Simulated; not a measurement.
# Te8Os4, a composed functional: a self-consistent calculation at fixed positions

Program: an electronic-structure code (development build), plane waves with its own PAW datasets. The cell is a crystal's, with a point defect. It was generated, and needn't be a real material.

## Input

Lengths are in Å, energies in eV and positions fractional. Keys for the starting density, mixing and convergence are left out.

```yaml
crystal:
  lattice:
    - [6.321106, -0.161375, 0.062505]
    - [-0.161375, 6.23312, -0.166853]
    - [0.062505, -0.166853, 6.149935]
  atoms:
    - { symbol: Te, position: [0.3863, 0.380627, 0.385973] }
    - { symbol: Te, position: [0.111711, 0.6123, 0.88289] }
    - { symbol: Te, position: [0.88841, 0.124046, 0.625675] }
    - { symbol: Os, position: [0.622441, 0.878457, 0.114776] }
    - { symbol: Te, position: [0.618586, 0.623234, 0.620464] }
    - { symbol: Te, position: [0.865984, 0.381208, 0.12611] }
    - { symbol: Te, position: [0.129424, 0.867055, 0.387325] }
    - { symbol: Te, position: [0.383418, 0.127684, 0.891215] }
    - { symbol: Te, position: [0.004907, 0.998755, 0.006979] }
    - { symbol: Os, position: [0.507081, 0.002245, 0.496504] }
    - { symbol: Os, position: [0.499112, 0.500343, 0.988688] }
    - { symbol: Os, position: [0.006392, 0.500672, 0.509476] }
kpoints:
  mp_grid: { grid: [3, 3, 3], shift: [0.5, 0.0, 0.0] }
magnetization:
  spin_polarized: false
scf:
  occupations: { method: fermi_dirac }
  lower_state_search: "off"
hamiltonian:
  pseudopotentials: { kind: paw }
  xc: { exchange: r2scan, correlation: pbesol }
basis:
  ecutwfc: 500
```

## Result

- Free energy: -101666.5768 eV per cell, -8472.2147 eV per atom (its zero depends on the PAW datasets)
- Energy extrapolated to zero smearing: -101666.4946 eV per cell
- Valence electrons: 192
- k-points at the start of the run: 14
- Spin: not polarised

Electrons near each atom are the smooth valence density's integral over a sphere (radii in Å: Te 1.40, Os 1.40). The spheres may overlap, only waves up to 11 Å⁻¹ are summed, and the values aren't ionic charges.

| Atom | Electrons |
|---|---|
| Te 1 | 14.48 |
| Te 2 | 14.54 |
| Te 3 | 14.47 |
| Os 4 | 14.97 |
| Te 5 | 14.50 |
| Te 6 | 14.46 |
| Te 7 | 14.48 |
| Te 8 | 14.56 |
| Te 9 | 14.65 |
| Os 10 | 15.16 |
| Os 11 | 15.29 |
| Os 12 | 15.34 |

Long-wave Fourier components of the smooth valence density, as its integral over the cell times exp(-iG·r), in electrons:

| h k l | d, Å | Re | Im |
|---|---|---|---|
| 1 0 0 | 6.314 | -1.41 | 0.63 |
| 0 1 0 | 6.220 | -2.04 | 0.05 |
| 0 0 1 | 6.143 | 0.26 | 1.10 |
| 1 -1 0 | 4.548 | -0.95 | -0.75 |
| 0 1 -1 | 4.492 | 0.05 | 1.22 |
| 1 0 1 | 4.443 | -0.37 | 2.57 |
| 1 0 -1 | 4.364 | -1.09 | 0.20 |
| 1 1 0 | 4.323 | -0.16 | 1.13 |
| 0 1 1 | 4.259 | 1.34 | -2.91 |
| 1 -1 1 | 3.749 | 9.39 | 0.49 |
| 1 1 -1 | 3.577 | 8.41 | 0.68 |
| 1 -1 -1 | 3.568 | 12.7 | -3.25 |
| 1 1 1 | 3.495 | 8.24 | -1.04 |
| 2 0 0 | 3.157 | 43.8 | -2.06 |

This state isn't known to be the ground state.
